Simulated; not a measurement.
# O4Yb2H2, PBE: a self-consistent calculation at fixed positions

Program: an electronic-structure code (development build), plane waves with its own PAW datasets. The cell is strained, with displaced atoms. It was generated, and needn't be a real material.

## Input

Lengths are in Å, energies in eV and positions fractional. Keys for the starting density, mixing and convergence are left out.

```yaml
crystal:
  lattice:
    - [5.946781, 0.077208, -0.108101]
    - [0.047088, 3.586046, 0.01198]
    - [-1.503977, -0.005077, 4.069]
  atoms:
    - { symbol: O, position: [0.575675, 0.751937, 0.759388] }
    - { symbol: O, position: [0.428978, 0.254625, 0.246119] }
    - { symbol: Yb, position: [0.193598, 0.755587, 0.329473] }
    - { symbol: Yb, position: [0.810314, 0.257743, 0.671437] }
    - { symbol: O, position: [0.055546, 0.753117, 0.768568] }
    - { symbol: O, position: [0.938942, 0.244464, 0.232359] }
    - { symbol: H, position: [0.582006, 0.750606, 0.986878] }
    - { symbol: H, position: [0.425184, 0.252536, 0.015327] }
kpoints:
  mp_grid: { grid: [3, 5, 5], shift: [0.0, 0.5, 0.0] }
magnetization:
  spin_polarized: false
scf:
  occupations: { method: fermi_dirac }
  lower_state_search: "off"
hamiltonian:
  pseudopotentials: { kind: paw }
  xc: pbe
basis:
  ecutwfc: 420
```

## Result

- Free energy: -29899.3878 eV per cell, -3737.4235 eV per atom (its zero depends on the PAW datasets)
- Energy extrapolated to zero smearing: -29899.1506 eV per cell
- Valence electrons: 74
- k-points at the start of the run: 38
- Spin: not polarised

Electrons near each atom are the smooth valence density's integral over a sphere (radii in Å: O 0.95, Yb 1.40, H 0.66). The spheres may overlap, only waves up to 11 Å⁻¹ are summed, and the values aren't ionic charges.

| Atom | Electrons |
|---|---|
| O 1 | 5.87 |
| O 2 | 5.85 |
| Yb 3 | 22.11 |
| Yb 4 | 22.14 |
| O 5 | 5.69 |
| O 6 | 5.68 |
| H 7 | 1.04 |
| H 8 | 0.99 |

Long-wave Fourier components of the smooth valence density, as the integral over the cell of the density times exp(-iG·r), in electrons:

| h k l | d, Å | Re | Im |
|---|---|---|---|
| 1 0 0 | 5.539 | 14.1 | 0.18 |
| 0 0 1 | 4.041 | -15.0 | 0.04 |
| 1 0 -1 | 4.038 | 25.1 | -0.25 |
| 0 1 0 | 3.585 | -0.06 | 0.02 |
| 1 1 0 | 3.047 | 29.8 | -1.42 |
| 1 -1 0 | 2.973 | -29.0 | -0.91 |
| 1 0 1 | 2.813 | -32.3 | 0.69 |
| 2 0 -1 | 2.810 | 18.2 | -0.78 |
| 2 0 0 | 2.769 | -11.0 | 0.61 |
| 1 1 -1 | 2.697 | -23.6 | 1.58 |
| 0 1 1 | 2.692 | 9.98 | -0.92 |
| 0 1 -1 | 2.672 | -9.71 | 1.10 |
| 1 -1 -1 | 2.665 | 23.0 | 0.82 |
| 2 1 -1 | 2.236 | 19.4 | -0.47 |

This state isn't known to be the ground state.
